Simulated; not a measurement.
# Cu2Si2Te2, PBE: a self-consistent calculation at fixed positions

Program: an electronic-structure code (development build), plane waves with its own PAW datasets. The cell is a known structure type with other elements put in, then strained and with its atoms displaced. It was generated, and needn't be a real material.

## Input

Lengths are in Å, energies in eV and positions fractional. Keys for the starting density, mixing and convergence are left out.

```yaml
crystal:
  lattice:
    - [2.126383, 3.685027, 0.002951]
    - [-2.128019, 3.685972, -0.003581]
    - [0.011684, -0.000651, 7.619098]
  atoms:
    - { symbol: Cu, position: [0.365207, 0.327275, 0.233588] }
    - { symbol: Cu, position: [0.719185, 0.667046, 0.754474] }
    - { symbol: Si, position: [0.247775, 0.445133, 0.793269] }
    - { symbol: Si, position: [0.7426, 0.675256, 0.277435] }
    - { symbol: Te, position: [0.002989, 0.988845, 0.012909] }
    - { symbol: Te, position: [0.033003, 0.993264, 0.531294] }
kpoints:
  mp_grid: { grid: [5, 5, 3], shift: [0.0, 0.0, 0.5] }
magnetization:
  spin_polarized: false
scf:
  occupations: { method: fermi_dirac }
  lower_state_search: "off"
hamiltonian:
  pseudopotentials: { kind: paw }
  xc: pbe
basis:
  ecutwfc: 420
```

## Result

- Free energy: -28478.8770 eV per cell, -4746.4795 eV per atom (its zero depends on the PAW datasets)
- Energy extrapolated to zero smearing: -28478.8251 eV per cell
- Valence electrons: 78
- k-points at the start of the run: 38
- Spin: not polarised

Electrons near each atom are the smooth valence density's integral over a sphere (radii in Å: Cu 1.40, Si 1.40, Te 1.40). The spheres may overlap, only waves up to 11 Å⁻¹ are summed, and the values aren't ionic charges.

| Atom | Electrons |
|---|---|
| Cu 1 | 18.52 |
| Cu 2 | 18.72 |
| Si 3 | 3.61 |
| Si 4 | 3.12 |
| Te 5 | 14.05 |
| Te 6 | 13.99 |

Long-wave Fourier components of the smooth valence density, as its integral over the cell times exp(-iG·r), in electrons:

| h k l | d, Å | Re | Im |
|---|---|---|---|
| 0 0 1 | 7.619 | 2.90 | 1.67 |
| 0 0 2 | 3.809 | -13.4 | -6.90 |
| 1 1 0 | 3.686 | 2.18 | 3.96 |
| 0 1 0 | 3.685 | 4.28 | 1.85 |
| 1 0 0 | 3.684 | 8.17 | 1.17 |
| 0 1 -1 | 3.321 | 23.9 | -1.00 |
| 1 0 1 | 3.320 | -24.0 | 8.88 |
| 1 1 -1 | 3.318 | -23.1 | 8.07 |
| 1 1 1 | 3.317 | 22.0 | -0.52 |
| 0 1 1 | 3.314 | -25.9 | -1.07 |
| 1 0 -1 | 3.313 | 22.5 | -7.80 |
| 0 1 -2 | 2.652 | 32.8 | 4.61 |
| 1 0 2 | 2.652 | 23.7 | -7.90 |
| 1 1 -2 | 2.649 | 29.2 | -0.27 |

This state isn't known to be the ground state.
